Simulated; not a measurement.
# PAs, r2SCAN: a self-consistent calculation at fixed positions

Program: an electronic-structure code (development build), plane waves with its own PAW datasets. The cell is a slab in vacuum. It was generated, and needn't be a real material.

## Input

Lengths are in Å, energies in eV and positions fractional. Keys for the starting density, mixing and convergence are left out.

```yaml
crystal:
  lattice:
    - [3.888405, 0.0, 0.0]
    - [-1.927311, -3.364068, 0.0]
    - [0.0, 0.0, 17.44164502]
  atoms:
    - { symbol: P, position: [0.023351, 0.772483, 0.48733935] }
    - { symbol: As, position: [0.455797, 0.537575, 0.51266065] }
kpoints:
  mp_grid: { grid: [5, 5, 1], shift: [0.0, 0.5, 0.0] }
magnetization:
  spin_polarized: false
scf:
  occupations: { method: methfessel_paxton, width: 0.029 }
  lower_state_search: "off"
hamiltonian:
  pseudopotentials: { kind: paw }
  xc: r2scan
efield:
  axis: 3
  dipole_correction: true
basis:
  ecutwfc: 500
```

## Result

- Free energy: -5621.3575 eV per cell, -2810.6788 eV per atom (its zero depends on the PAW datasets)
- Energy extrapolated to zero smearing: -5621.3576 eV per cell
- Valence electrons: 20
- k-points at the start of the run: 13
- Spin: not polarised

Electrons near each atom are the smooth valence density's integral over a sphere (radii in Å: P 1.39, As 1.40). The spheres may overlap, only waves up to 11 Å⁻¹ are summed, and the values aren't ionic charges.

| Atom | Electrons |
|---|---|
| P 1 | 4.88 |
| As 2 | 14.41 |

Long-wave Fourier components of the smooth valence density, as its integral over the cell times exp(-iG·r), in electrons:

| h k l | d, Å | Re | Im |
|---|---|---|---|
| 0 0 1 | 17.442 | -19.6 | 0.79 |
| 0 0 2 | 8.721 | 18.3 | -1.54 |
| 0 0 3 | 5.814 | -16.5 | 2.23 |
| 0 0 4 | 4.360 | 14.3 | -2.85 |
| 0 0 5 | 3.488 | -12.1 | 3.37 |
| 1 0 0 | 3.374 | -8.16 | -3.18 |
| 0 1 0 | 3.364 | -10.2 | 4.67 |
| 1 -1 0 | 3.359 | 9.42 | 3.05 |
| 1 0 1 | 3.312 | 8.32 | 2.16 |
| 1 0 -1 | 3.312 | 7.89 | 4.10 |
| 0 1 1 | 3.303 | 9.99 | -5.42 |
| 0 1 -1 | 3.303 | 10.1 | -3.71 |
| 1 -1 1 | 3.299 | -9.88 | -2.31 |
| 1 -1 -1 | 3.299 | -8.70 | -3.81 |

This state isn't known to be the ground state.
